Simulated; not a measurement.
# Ru4C4, r2SCAN: a self-consistent calculation at fixed positions

Program: an electronic-structure code (development build), plane waves with its own PAW datasets. The cell is a known structure type with other elements put in, then strained and with its atoms displaced. It was generated, and needn't be a real material.

## Input

Lengths are in Å, energies in eV and positions fractional. Keys for the starting density, mixing and convergence are left out.

```yaml
crystal:
  lattice:
    - [4.695503, -0.010014, -0.014676]
    - [-0.00622, 2.841703, 0.01069]
    - [-0.0162, 0.018998, 5.201089]
  atoms:
    - { symbol: Ru, position: [0.00366, 0.268938, 0.196648] }
    - { symbol: Ru, position: [0.51468, 0.77241, 0.697907] }
    - { symbol: Ru, position: [0.495611, 0.237385, 0.289973] }
    - { symbol: Ru, position: [0.004673, 0.761205, 0.814812] }
    - { symbol: C, position: [0.177552, 0.272, 0.585629] }
    - { symbol: C, position: [0.311064, 0.729306, 0.082845] }
    - { symbol: C, position: [0.70846, 0.255226, 0.906623] }
    - { symbol: C, position: [0.80814, 0.745412, 0.414317] }
kpoints:
  mp_grid: { grid: [4, 6, 4], shift: [0.5, 0.5, 0.0] }
magnetization:
  spin_polarized: false
scf:
  occupations: { method: methfessel_paxton, width: 0.085 }
  lower_state_search: "off"
hamiltonian:
  pseudopotentials: { kind: paw }
  xc: r2scan
basis:
  ecutwfc: 500
```

## Result

- Free energy: -24559.9072 eV per cell, -3069.9884 eV per atom (its zero depends on the PAW datasets)
- Energy extrapolated to zero smearing: -24559.9071 eV per cell
- Valence electrons: 80
- k-points at the start of the run: 48
- Spin: not polarised

Electrons near each atom are the smooth valence density's integral over a sphere (radii in Å: Ru 1.40, C 1.06). The spheres may overlap, only waves up to 11 Å⁻¹ are summed, and the values aren't ionic charges.

| Atom | Electrons |
|---|---|
| Ru 1 | 16.55 |
| Ru 2 | 16.36 |
| Ru 3 | 16.40 |
| Ru 4 | 16.62 |
| C 5 | 4.04 |
| C 6 | 4.27 |
| C 7 | 4.27 |
| C 8 | 4.11 |

Long-wave Fourier components of the smooth valence density, as the integral over the cell of the density times exp(-iG·r), in electrons:

| h k l | d, Å | Re | Im |
|---|---|---|---|
| 0 0 1 | 5.201 | 2.01 | -0.45 |
| 1 0 0 | 4.695 | 0.55 | 0.39 |
| 1 0 -1 | 3.496 | 12.2 | -0.76 |
| 1 0 1 | 3.474 | 9.40 | -0.32 |
| 0 1 0 | 2.842 | 0.84 | -0.01 |
| 0 0 2 | 2.600 | -22.6 | -0.06 |
| 0 1 1 | 2.502 | -26.7 | 1.88 |
| 0 1 -1 | 2.486 | 25.3 | -1.83 |
| 1 -1 0 | 2.436 | -1.38 | 0.66 |
| 1 1 0 | 2.426 | -2.83 | 0.20 |
| 2 0 0 | 2.348 | 24.3 | -1.60 |
| 1 0 -2 | 2.281 | 6.19 | -1.87 |
| 1 0 2 | 2.269 | -3.09 | 1.45 |
| 1 -1 -1 | 2.214 | -4.04 | -1.58 |

This state isn't known to be the ground state.
